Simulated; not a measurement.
# Na2I2Ge6, a composed functional: a self-consistent calculation at fixed positions

Program: an electronic-structure code (development build), plane waves with its own PAW datasets. The cell is a known structure type with other elements put in, then strained and with its atoms displaced. It was generated, and needn't be a real material.

## Input

Lengths are in Å, energies in eV and positions fractional. Keys for the starting density, mixing and convergence are left out.

```yaml
crystal:
  lattice:
    - [3.225304, 5.590728, 0.000227]
    - [-3.211326, 5.582658, -0.002608]
    - [0.002636, -0.001279, 5.998796]
  atoms:
    - { symbol: Na, position: [0.297412, 0.302292, 0.712666] }
    - { symbol: Na, position: [0.713241, 0.638736, 0.314394] }
    - { symbol: I, position: [0.9417, 0.052793, 0.976457] }
    - { symbol: I, position: [0.966926, 0.035473, 0.484559] }
    - { symbol: Ge, position: [0.198496, 0.221436, 0.270904] }
    - { symbol: Ge, position: [0.810805, 0.352647, 0.740301] }
    - { symbol: Ge, position: [0.597265, 0.203411, 0.284133] }
    - { symbol: Ge, position: [0.83821, 0.740769, 0.735878] }
    - { symbol: Ge, position: [0.22276, 0.62198, 0.258286] }
    - { symbol: Ge, position: [0.391818, 0.785901, 0.814531] }
kpoints:
  mp_grid: { grid: [3, 3, 3], shift: [0.0, 0.5, 0.0] }
magnetization:
  spin_polarized: false
scf:
  occupations: { method: fermi_dirac }
  lower_state_search: "off"
hamiltonian:
  pseudopotentials: { kind: paw }
  xc: { exchange: r2scan, correlation: pbe }
basis:
  ecutwfc: 500
```

## Result

- Free energy: -43834.8558 eV per cell, -4383.4856 eV per atom (its zero depends on the PAW datasets)
- Energy extrapolated to zero smearing: -43834.7982 eV per cell
- Valence electrons: 136
- k-points at the start of the run: 14
- Spin: not polarised

Electrons near each atom are the smooth valence density's integral over a sphere (radii in Å: Na 1.40, I 1.40, Ge 1.40). The spheres may overlap, only waves up to 11 Å⁻¹ are summed, and the values aren't ionic charges.

| Atom | Electrons |
|---|---|
| Na 1 | 8.31 |
| Na 2 | 8.28 |
| I 3 | 15.49 |
| I 4 | 15.48 |
| Ge 5 | 12.96 |
| Ge 6 | 13.65 |
| Ge 7 | 13.21 |
| Ge 8 | 12.88 |
| Ge 9 | 12.89 |
| Ge 10 | 12.74 |

Long-wave Fourier components of the smooth valence density, as its integral over the cell times exp(-iG·r), in electrons:

| h k l | d, Å | Re | Im |
|---|---|---|---|
| 0 0 1 | 5.999 | -7.03 | 0.50 |
| 1 1 0 | 5.587 | 18.0 | -1.24 |
| 1 0 0 | 5.583 | 20.4 | 5.52 |
| 0 1 0 | 5.571 | 11.0 | -10.1 |
| 1 1 -1 | 4.089 | -12.3 | -3.35 |
| 1 0 1 | 4.088 | -17.9 | 2.62 |
| 1 1 1 | 4.087 | 23.8 | -4.58 |
| 1 0 -1 | 4.086 | 13.3 | -8.61 |
| 0 1 -1 | 4.084 | 16.5 | 4.91 |
| 0 1 1 | 4.080 | -10.7 | 5.71 |
| 2 1 0 | 3.227 | 17.8 | 5.21 |
| 1 2 0 | 3.220 | 22.2 | -1.71 |
| 1 -1 0 | 3.218 | 15.2 | 7.50 |
| 0 0 2 | 2.999 | -44.5 | 18.2 |

This state isn't known to be the ground state.
